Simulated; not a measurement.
# Pb4I4Se4, a composed functional: a self-consistent calculation at fixed positions

Program: an electronic-structure code (development build), plane waves with its own PAW datasets. The cell is a known structure type with other elements put in, at an estimated volume. It was generated, and needn't be a real material.

## Input

Lengths are in Å, energies in eV and positions fractional. Keys for the starting density, mixing and convergence are left out.

```yaml
crystal:
  lattice:
    - [8.730768, 0.0, 0.0]
    - [0.0, 4.237033, 0.0]
    - [0.0, 0.0, 10.615422]
  atoms:
    - { symbol: Pb, position: [0.87147, 0.25, 0.37255] }
    - { symbol: Pb, position: [0.62853, 0.75, 0.87255] }
    - { symbol: Pb, position: [0.37147, 0.25, 0.12745] }
    - { symbol: Pb, position: [0.12853, 0.75, 0.62745] }
    - { symbol: I, position: [0.01489, 0.75, 0.17185] }
    - { symbol: I, position: [0.48511, 0.25, 0.67185] }
    - { symbol: I, position: [0.51489, 0.75, 0.32815] }
    - { symbol: I, position: [0.98511, 0.25, 0.82815] }
    - { symbol: Se, position: [0.1694, 0.25, 0.4485] }
    - { symbol: Se, position: [0.3306, 0.75, 0.9485] }
    - { symbol: Se, position: [0.6694, 0.25, 0.0515] }
    - { symbol: Se, position: [0.8306, 0.75, 0.5515] }
kpoints:
  mp_grid: { grid: [2, 4, 2], shift: [0.0, 0.0, 0.0] }
magnetization:
  spin_polarized: false
scf:
  occupations: { method: fermi_dirac }
  lower_state_search: "off"
hamiltonian:
  pseudopotentials: { kind: paw }
  xc: { exchange: { pbe: 0.64, slater: 0.36 }, correlation: pbe }
basis:
  ecutwfc: 420
```

## Result

- Free energy: -98486.0879 eV per cell, -8207.1740 eV per atom (its zero depends on the PAW datasets)
- Energy extrapolated to zero smearing: -98485.8963 eV per cell
- Valence electrons: 188
- k-points at the start of the run: 12
- Spin: not polarised

Electrons near each atom are the smooth valence density's integral over a sphere (radii in Å: Pb 1.40, I 1.40, Se 1.40). The spheres may overlap, only waves up to 11 Å⁻¹ are summed, and the values aren't ionic charges.

| Atom | Electrons |
|---|---|
| Pb 1 | 11.90 |
| Pb 2 | 11.90 |
| Pb 3 | 11.90 |
| Pb 4 | 11.90 |
| I 5 | 15.00 |
| I 6 | 15.00 |
| I 7 | 15.00 |
| I 8 | 15.00 |
| Se 9 | 14.87 |
| Se 10 | 14.87 |
| Se 11 | 14.87 |
| Se 12 | 14.87 |

Long-wave Fourier components of the smooth valence density, as its integral over the cell times exp(-iG·r), in electrons:

| h k l | d, Å | Re | Im |
|---|---|---|---|
| 1 0 1 | 6.743 | -21.7 | 0.00 |
| 1 0 -1 | 6.743 | -21.7 | 0.00 |
| 0 0 2 | 5.308 | 11.8 | 0.00 |
| 1 0 2 | 4.535 | -5.45 | 0.00 |
| 1 0 -2 | 4.535 | 5.45 | 0.00 |
| 2 0 0 | 4.365 | 21.6 | 0.00 |
| 2 0 1 | 4.037 | 5.41 | 0.00 |
| 2 0 -1 | 4.037 | -5.41 | 0.00 |
| 0 1 1 | 3.935 | 0.53 | 0.00 |
| 0 1 -1 | 3.935 | -0.53 | 0.00 |
| 1 1 1 | 3.588 | 24.4 | 0.00 |
| 1 1 -1 | 3.588 | 24.4 | 0.00 |
| 1 -1 1 | 3.588 | -24.4 | 0.00 |
| 1 -1 -1 | 3.588 | -24.4 | 0.00 |

This state isn't known to be the ground state.
